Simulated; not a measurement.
# O2HgRb2, PBE with spin-orbit coupling: a self-consistent calculation at fixed positions

Program: an electronic-structure code (development build), plane waves with its own PAW datasets. The cell is a known structure type with other elements put in, at an estimated volume. It was generated, and needn't be a real material.

## Input

Lengths are in Å, energies in eV and positions fractional. Keys for the starting density, mixing and convergence are left out.

```yaml
crystal:
  lattice:
    - [0.0, 4.295904, 0.0]
    - [4.295904, 0.0, 0.0]
    - [2.147952, 2.147952, -7.164777]
  atoms:
    - { symbol: O, position: [0.136, 0.136, 0.728] }
    - { symbol: O, position: [0.864, 0.864, 0.272] }
    - { symbol: Hg, position: [0.0, 0.0, 0.0] }
    - { symbol: Rb, position: [0.343, 0.343, 0.314] }
    - { symbol: Rb, position: [0.657, 0.657, 0.686] }
kpoints:
  mp_grid: { grid: [5, 5, 3], shift: [0.0, 0.0, 0.0] }
magnetization:
  noncollinear: true
  spin_orbit: true
scf:
  occupations: { method: gaussian, width: 0.0308 }
hamiltonian:
  pseudopotentials: { kind: paw_fr }
  xc: pbe
basis:
  ecutwfc: 420
```

## Result

- Free energy: -21524.9420 eV per cell, -4304.9884 eV per atom (its zero depends on the PAW datasets)
- Energy extrapolated to zero smearing: -21524.9420 eV per cell
- Valence electrons: 50
- k-points at the start of the run: 24
- Spin: spinor wavefunctions, with every site's spin moment under 0.01 μB

Electrons near each atom are the smooth valence density's integral over a sphere (radii in Å: O 0.95, Hg 1.40, Rb 1.40). The spheres may overlap, only waves up to 11 Å⁻¹ are summed, and the values aren't ionic charges.

| Atom | Electrons |
|---|---|
| O 1 | 5.58 |
| O 2 | 5.58 |
| Hg 3 | 18.94 |
| Rb 4 | 7.46 |
| Rb 5 | 7.46 |

Long-wave Fourier components of the smooth valence density, as its integral over the cell times exp(-iG·r), in electrons:

| h k l | d, Å | Re | Im |
|---|---|---|---|
| 0 0 1 | 7.165 | 10.5 | 0.00 |
| 0 1 0 | 4.115 | 16.0 | 0.00 |
| 0 1 1 | 4.115 | 16.0 | 0.00 |
| 1 0 0 | 4.115 | 16.0 | 0.00 |
| 1 0 1 | 4.115 | 16.0 | 0.00 |
| 0 0 2 | 3.582 | -2.87 | 0.00 |
| 0 1 2 | 3.194 | 14.0 | 0.00 |
| 0 1 -1 | 3.194 | 14.0 | 0.00 |
| 1 0 2 | 3.194 | 14.0 | 0.00 |
| 1 0 -1 | 3.194 | 14.0 | 0.00 |
| 1 1 1 | 3.038 | 30.1 | 0.00 |
| 1 -1 0 | 3.038 | 30.1 | 0.00 |
| 1 1 0 | 2.797 | 7.46 | 0.00 |
| 1 1 2 | 2.797 | 7.46 | 0.00 |

This state isn't known to be the ground state.
